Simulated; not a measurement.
# SiF4, PBE: a self-consistent calculation at fixed positions

Program: an electronic-structure code (development build), plane waves with its own PAW datasets. The cell is strained, with displaced atoms. It was generated, and needn't be a real material.

## Input

Lengths are in Å, energies in eV and positions fractional. Keys for the starting density, mixing and convergence are left out.

```yaml
crystal:
  lattice:
    - [-2.613461, 2.68442, 2.624425]
    - [2.648111, -2.713414, 2.688069]
    - [2.634341, 2.734294, -2.653419]
  atoms:
    - { symbol: Si, position: [0.011691, 0.008893, 0.010096] }
    - { symbol: F, position: [0.349232, 0.342061, 0.361368] }
    - { symbol: F, position: [0.635114, 0.982937, 0.999996] }
    - { symbol: F, position: [0.993877, 0.980738, 0.636868] }
    - { symbol: F, position: [0.01893, 0.681654, 0.034522] }
kpoints:
  mp_grid: { grid: [5, 5, 5], shift: [0.5, 0.0, 0.5] }
magnetization:
  spin_polarized: false
scf:
  occupations: { method: fermi_dirac }
  lower_state_search: "off"
hamiltonian:
  pseudopotentials: { kind: paw }
  xc: pbe
basis:
  ecutwfc: 420
```

## Result

- Free energy: -3873.5155 eV per cell, -774.7031 eV per atom (its zero depends on the PAW datasets)
- Energy extrapolated to zero smearing: -3873.5155 eV per cell
- Valence electrons: 32
- k-points at the start of the run: 63
- Spin: not polarised

Electrons near each atom are the smooth valence density's integral over a sphere (radii in Å: Si 1.40, F 0.96). The spheres may overlap, only waves up to 11 Å⁻¹ are summed, and the values aren't ionic charges.

| Atom | Electrons |
|---|---|
| Si 1 | 7.38 |
| F 2 | 6.79 |
| F 3 | 6.74 |
| F 4 | 6.74 |
| F 5 | 6.80 |

Long-wave Fourier components of the smooth valence density, as its integral over the cell times exp(-iG·r), in electrons:

| h k l | d, Å | Re | Im |
|---|---|---|---|
| 0 1 -1 | 3.814 | 6.39 | 1.21 |
| 0 0 1 | 3.797 | 5.47 | -1.43 |
| 1 0 0 | 3.773 | 5.85 | -0.94 |
| 0 1 0 | 3.770 | 7.55 | 1.75 |
| 1 -1 0 | 3.767 | 6.75 | -1.01 |
| 1 0 -1 | 3.721 | 5.57 | 0.85 |
| 1 -1 1 | 2.709 | -12.4 | 0.77 |
| 1 1 -1 | 2.656 | -10.7 | -0.95 |
| 1 -1 -1 | 2.641 | -10.6 | -0.17 |
| 0 1 -2 | 2.204 | -3.17 | 10.7 |
| 1 -2 1 | 2.202 | -1.31 | 11.1 |
| 1 0 1 | 2.198 | -2.59 | 9.37 |
| 0 2 -1 | 2.188 | -1.49 | -10.8 |
| 0 1 1 | 2.179 | -0.86 | 11.9 |

This state isn't known to be the ground state.
